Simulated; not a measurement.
# BaB6, a composed functional: a self-consistent calculation at fixed positions

Program: an electronic-structure code (development build), plane waves with its own PAW datasets. The cell is strained, with displaced atoms. It was generated, and needn't be a real material.

## Input

Lengths are in Å, energies in eV and positions fractional. Keys for the starting density, mixing and convergence are left out.

```yaml
crystal:
  lattice:
    - [4.368858, 0.011506, 0.010283]
    - [0.011506, 4.370221, -0.004897]
    - [0.010283, -0.004897, 4.386986]
  atoms:
    - { symbol: Ba, position: [0.01483, 0.994701, 0.002393] }
    - { symbol: B, position: [0.194601, 0.484543, 0.51804] }
    - { symbol: B, position: [0.511842, 0.212822, 0.4834] }
    - { symbol: B, position: [0.786803, 0.489633, 0.488443] }
    - { symbol: B, position: [0.519678, 0.794122, 0.493703] }
    - { symbol: B, position: [0.487523, 0.486892, 0.205463] }
    - { symbol: B, position: [0.4878, 0.49165, 0.802767] }
kpoints:
  mp_grid: { grid: [3, 3, 3], shift: [0, 0, 0] }
magnetization:
  spin_polarized: false
scf:
  occupations: { method: methfessel_paxton, width: 0.0314 }
hamiltonian:
  pseudopotentials: { kind: paw }
  xc:
    exchange: pbe
    correlation: pbe
    exx: { coeff: 0.15, omega: 0.103 }
basis:
  ecutwfc: 420
```

## Result

The hybrid ran on the mesh above. Its free energy and density were then corrected to a 4×4×4 mesh, by adding the change that a PBE run showed between the two meshes.

- Free energy: -6890.9523 eV per cell, -984.4218 eV per atom (its zero depends on the PAW datasets)
- Valence electrons: 28
- k-points at the start of the run: 14
- Spin: not polarised

Electrons near each atom are the smooth valence density's integral over a sphere (radii in Å: Ba 1.40, B 1.15). The spheres may overlap, only waves up to 11 Å⁻¹ are summed, and the values aren't ionic charges.

| Atom | Electrons |
|---|---|
| Ba 1 | 7.39 |
| B 2 | 3.17 |
| B 3 | 3.39 |
| B 4 | 3.36 |
| B 5 | 3.13 |
| B 6 | 3.33 |
| B 7 | 3.18 |

Long-wave Fourier components of the smooth valence density, as its integral over the cell times exp(-iG·r), in electrons:

| h k l | d, Å | Re | Im |
|---|---|---|---|
| 0 0 1 | 4.387 | -1.43 | -0.35 |
| 0 1 0 | 4.370 | -1.62 | -0.47 |
| 1 0 0 | 4.369 | -1.51 | -0.38 |
| 1 0 1 | 3.103 | 5.06 | -0.56 |
| 0 1 -1 | 3.100 | 5.02 | 0.48 |
| 1 1 0 | 3.098 | 4.83 | 0.22 |
| 0 1 1 | 3.093 | 4.75 | 0.18 |
| 1 0 -1 | 3.088 | 4.49 | -1.04 |
| 1 -1 0 | 3.082 | 4.99 | -0.37 |
| 1 1 1 | 2.533 | 4.14 | -0.09 |
| 1 1 -1 | 2.529 | 4.29 | 0.04 |
| 1 -1 1 | 2.527 | 3.74 | -0.32 |
| 1 -1 -1 | 2.516 | 4.30 | -0.25 |
| 0 0 2 | 2.193 | 3.01 | 0.18 |

This state isn't known to be the ground state.
